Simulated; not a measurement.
# Be5Au, HSE06: a self-consistent calculation at fixed positions

Program: an electronic-structure code (development build), plane waves with its own PAW datasets. The cell is a known structure type with other elements put in, at an estimated volume, with no exact symmetry. It was generated, and needn't be a real material.

## Input

Lengths are in Å, energies in eV and positions fractional. Keys for the starting density, mixing and convergence are left out.

```yaml
crystal:
  lattice:
    - [0.0093213, 3.06436049, 3.03658229]
    - [2.93581423, 0.01161409, 3.0342895]
    - [2.91602177, 3.04227524, 0.03140655]
  atoms:
    - { symbol: Be, position: [0.604409, 0.66716, 0.607297] }
    - { symbol: Be, position: [0.142468, 0.602846, 0.623068] }
    - { symbol: Be, position: [0.621375, 0.640618, 0.12126] }
    - { symbol: Be, position: [0.632329, 0.111761, 0.636284] }
    - { symbol: Au, position: [0.007331, 0.986453, 0.004403] }
    - { symbol: Be, position: [0.228363, 0.256418, 0.24463] }
kpoints:
  mp_grid: { grid: [3, 3, 4], shift: [0, 0, 0] }
magnetization:
  spin_polarized: false
scf:
  occupations: { method: cold, width: 0.148 }
hamiltonian:
  pseudopotentials: { kind: paw }
  xc: hse06
basis:
  ecutwfc: 420
```

## Result

The hybrid ran on the mesh above. Its free energy and density were then corrected to a 5×5×5 mesh, by adding the change that a PBE run showed between the two meshes.

- Free energy: -13616.8110 eV per cell, -2269.4685 eV per atom (its zero depends on the PAW datasets)
- Valence electrons: 29
- k-points at the start of the run: 19
- Spin: not polarised

Electrons near each atom are the smooth valence density's integral over a sphere (radii in Å: Be 1.31, Au 1.40). The spheres may overlap, only waves up to 11 Å⁻¹ are summed, and the values aren't ionic charges.

| Atom | Electrons |
|---|---|
| Be 1 | 2.61 |
| Be 2 | 2.56 |
| Be 3 | 2.59 |
| Be 4 | 2.58 |
| Au 5 | 18.30 |
| Be 6 | 2.00 |

Long-wave Fourier components of the smooth valence density, as its integral over the cell times exp(-iG·r), in electrons:

| h k l | d, Å | Re | Im |
|---|---|---|---|
| 1 1 1 | 3.478 | 11.7 | -0.31 |
| 1 0 0 | 3.463 | 11.8 | -0.27 |
| 0 1 0 | 3.461 | 12.0 | 1.76 |
| 0 0 1 | 3.430 | 11.8 | 0.08 |
| 1 0 1 | 3.047 | 11.4 | -0.96 |
| 1 1 0 | 3.019 | 11.0 | 0.40 |
| 0 1 1 | 2.921 | 10.9 | 0.67 |
| 2 1 1 | 2.157 | 8.11 | -0.25 |
| 0 1 -1 | 2.133 | 7.88 | 0.81 |
| 1 -1 0 | 2.113 | 7.73 | -0.84 |
| 1 2 1 | 2.110 | 7.77 | 0.77 |
| 1 1 2 | 2.105 | 7.77 | -0.12 |
| 1 0 -1 | 2.089 | 7.67 | -0.10 |
| 2 0 1 | 1.835 | 5.84 | -0.82 |

This state isn't known to be the ground state.
